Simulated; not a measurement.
# F6CdTi, a composed functional +U: a self-consistent calculation at fixed positions

Program: an electronic-structure code (development build), plane waves with its own PAW datasets. The cell matches entry 1527894 of the Crystallography Open Database, at 1.040 times its volume per atom.

## Input

Lengths are in Å, energies in eV and positions fractional. Keys for the starting density, mixing and convergence are left out.

```yaml
crystal:
  lattice:
    - [5.431483, 0.0, 0.0]
    - [-2.715741, 4.703806, 0.0]
    - [-2.715741, 1.567935, 4.793081]
  atoms:
    - { symbol: F, position: [0.385, 0.96, 0.21] }
    - { symbol: F, position: [0.04, 0.215, 0.21] }
    - { symbol: F, position: [0.785, 0.615, 0.21] }
    - { symbol: F, position: [0.615, 0.04, 0.79] }
    - { symbol: F, position: [0.96, 0.785, 0.79] }
    - { symbol: F, position: [0.215, 0.385, 0.79] }
    - { symbol: Cd, position: [0.0, 0.0, 0.0] }
    - { symbol: Ti, position: [0.5, 0.5, 0.5] }
kpoints:
  mp_grid: { grid: [4, 4, 4], shift: [0.0, 0.0, 0.5] }
magnetization:
  spin_polarized: false
scf:
  occupations: { method: fermi_dirac }
  lower_state_search: "off"
hamiltonian:
  pseudopotentials: { kind: paw }
  xc: { exchange: { rpw86: 0.11, rpbe: 0.89 }, correlation: pbe }
  hubbard:
    projectors: all-electron-ortho-atomic
    sites: [{ species: Cd, l: d, u_eff: 2.42 }]
basis:
  ecutwfc: 420
```

## Result

- Free energy: -15634.2125 eV per cell, -1954.2766 eV per atom (its zero depends on the PAW datasets)
- Energy extrapolated to zero smearing: -15634.1285 eV per cell
- Valence electrons: 74
- k-points at the start of the run: 12
- Spin: not polarised

Electrons near each atom are the smooth valence density's integral over a sphere (radii in Å: F 0.96, Cd 1.40, Ti 1.40). The spheres may overlap, only waves up to 11 Å⁻¹ are summed, and the values aren't ionic charges.

| Atom | Electrons |
|---|---|
| F 1 | 6.69 |
| F 2 | 6.69 |
| F 3 | 6.69 |
| F 4 | 6.69 |
| F 5 | 6.69 |
| F 6 | 6.69 |
| Cd 7 | 20.08 |
| Ti 8 | 9.91 |

Eigenvalues of the Hubbard occupation matrices (for one spin):

- Cd 7 4d: 0.94 0.94 1.00 1.00 1.00

Long-wave Fourier components of the smooth valence density, as its integral over the cell times exp(-iG·r), in electrons:

| h k l | d, Å | Re | Im |
|---|---|---|---|
| 0 0 1 | 4.793 | 17.1 | 0.00 |
| 1 -1 -1 | 4.471 | 13.0 | 0.00 |
| 0 1 0 | 4.471 | 13.0 | 0.00 |
| 1 0 0 | 4.471 | 13.0 | 0.00 |
| 1 -1 0 | 3.936 | 24.1 | 0.00 |
| 1 0 -1 | 3.936 | 24.1 | 0.00 |
| 0 1 1 | 3.936 | 24.1 | 0.00 |
| 0 1 -1 | 2.856 | 21.6 | 0.00 |
| 1 0 1 | 2.856 | 21.6 | 0.00 |
| 1 -1 -2 | 2.856 | 21.6 | 0.00 |
| 2 -1 -1 | 2.716 | 4.59 | 0.00 |
| 1 1 0 | 2.716 | 4.59 | 0.00 |
| 1 -2 -1 | 2.716 | 4.59 | 0.00 |
| 1 0 -2 | 2.454 | 1.49 | 0.00 |

This state isn't known to be the ground state.
